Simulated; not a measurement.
# Yb2Nb4, PBE: a self-consistent calculation at fixed positions

Program: an electronic-structure code (development build), plane waves with its own PAW datasets. The cell is a known structure type with other elements put in, then strained and with its atoms displaced. It was generated, and needn't be a real material.

## Input

Lengths are in Å, energies in eV and positions fractional. Keys for the starting density, mixing and convergence are left out.

```yaml
crystal:
  lattice:
    - [-0.012785, 3.827252, 3.876987]
    - [3.900901, 0.004664, 3.859538]
    - [3.871588, 3.78049, 0.033977]
  atoms:
    - { symbol: Yb, position: [0.000712, 0.988711, 0.014487] }
    - { symbol: Yb, position: [0.244994, 0.276082, 0.232918] }
    - { symbol: Nb, position: [0.678328, 0.604099, 0.604065] }
    - { symbol: Nb, position: [0.121785, 0.618936, 0.628624] }
    - { symbol: Nb, position: [0.643358, 0.619254, 0.126202] }
    - { symbol: Nb, position: [0.624316, 0.121315, 0.626899] }
kpoints:
  mp_grid: { grid: [4, 4, 4], shift: [0.0, 0.0, 0.5] }
magnetization:
  spin_polarized: false
scf:
  occupations: { method: fermi_dirac }
  lower_state_search: "off"
hamiltonian:
  pseudopotentials: { kind: paw }
  xc: pbe
basis:
  ecutwfc: 420
```

## Result

- Free energy: -45795.9372 eV per cell, -7632.6562 eV per atom (its zero depends on the PAW datasets)
- Energy extrapolated to zero smearing: -45795.7268 eV per cell
- Valence electrons: 100
- k-points at the start of the run: 32
- Spin: not polarised

Electrons near each atom are the smooth valence density's integral over a sphere (radii in Å: Yb 1.40, Nb 1.40). The spheres may overlap, only waves up to 11 Å⁻¹ are summed, and the values aren't ionic charges.

| Atom | Electrons |
|---|---|
| Yb 1 | 22.27 |
| Yb 2 | 22.27 |
| Nb 3 | 11.80 |
| Nb 4 | 11.79 |
| Nb 5 | 11.79 |
| Nb 6 | 11.74 |

Long-wave Fourier components of the smooth valence density, as its integral over the cell times exp(-iG·r), in electrons:

| h k l | d, Å | Re | Im |
|---|---|---|---|
| 1 0 0 | 4.473 | 10.5 | -3.62 |
| 1 1 1 | 4.453 | 7.03 | 5.55 |
| 0 1 0 | 4.445 | 1.82 | -5.92 |
| 0 0 1 | 4.401 | 7.68 | -8.75 |
| 0 1 1 | 3.892 | 2.10 | 0.98 |
| 1 1 0 | 3.851 | -3.10 | 3.90 |
| 1 0 1 | 3.801 | -0.64 | -4.23 |
| 1 2 1 | 2.744 | 30.8 | -2.62 |
| 1 -1 0 | 2.735 | 29.9 | -1.63 |
| 1 0 -1 | 2.732 | 30.2 | -2.11 |
| 2 1 1 | 2.724 | 31.3 | 0.57 |
| 1 1 2 | 2.705 | 30.6 | -0.19 |
| 0 1 -1 | 2.687 | 29.9 | -1.73 |
| 1 -1 -1 | 2.347 | 18.7 | 22.9 |

This state isn't known to be the ground state.
